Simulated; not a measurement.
# NbN, PBE: a self-consistent calculation at fixed positions

Program: an electronic-structure code (development build), plane waves with its own PAW datasets. The cell is a known structure type with other elements put in, at an estimated volume. It was generated, and needn't be a real material.

## Input

Lengths are in Å, energies in eV and positions fractional. Keys for the starting density, mixing and convergence are left out.

```yaml
crystal:
  lattice:
    - [0.0, 2.245398, 2.245398]
    - [2.245398, 0.0, 2.245398]
    - [2.245398, 2.245398, 0.0]
  atoms:
    - { symbol: Nb, position: [0.0, 0.0, 0.0] }
    - { symbol: "N", position: [0.5, 0.5, 0.5] }
kpoints:
  mp_grid: { grid: [7, 7, 7], shift: [0.0, 0.0, 0.0] }
magnetization:
  spin_polarized: false
scf:
  occupations: { method: methfessel_paxton, width: 0.0459 }
  lower_state_search: "off"
hamiltonian:
  pseudopotentials: { kind: paw }
  xc: pbe
basis:
  ecutwfc: 420
```

## Result

- Free energy: -4938.1758 eV per cell, -2469.0879 eV per atom (its zero depends on the PAW datasets)
- Energy extrapolated to zero smearing: -4938.1756 eV per cell
- Valence electrons: 18
- k-points at the start of the run: 20
- Spin: not polarised

Electrons near each atom are the smooth valence density's integral over a sphere (radii in Å: Nb 1.40, N 1.02). The spheres may overlap, only waves up to 11 Å⁻¹ are summed, and the values aren't ionic charges.

| Atom | Electrons |
|---|---|
| Nb 1 | 11.55 |
| N 2 | 4.99 |

Long-wave Fourier components of the smooth valence density, as its integral over the cell times exp(-iG·r), in electrons:

| h k l | d, Å | Re | Im |
|---|---|---|---|
| 0 0 1 | 2.593 | 2.68 | 0.00 |
| 0 1 0 | 2.593 | 2.68 | 0.00 |
| 1 0 0 | 2.593 | 2.68 | 0.00 |
| 1 1 1 | 2.593 | 2.68 | 0.00 |
| 0 1 1 | 2.245 | 7.04 | 0.00 |
| 1 0 1 | 2.245 | 7.04 | 0.00 |
| 1 1 0 | 2.245 | 7.04 | 0.00 |
| 1 2 1 | 1.588 | 3.36 | 0.00 |
| 2 1 1 | 1.588 | 3.36 | 0.00 |
| 0 1 -1 | 1.588 | 3.36 | 0.00 |
| 1 0 -1 | 1.588 | 3.36 | 0.00 |
| 1 1 2 | 1.588 | 3.36 | 0.00 |
| 1 -1 0 | 1.588 | 3.36 | 0.00 |
| 0 1 2 | 1.354 | 0.49 | 0.00 |

This state isn't known to be the ground state.
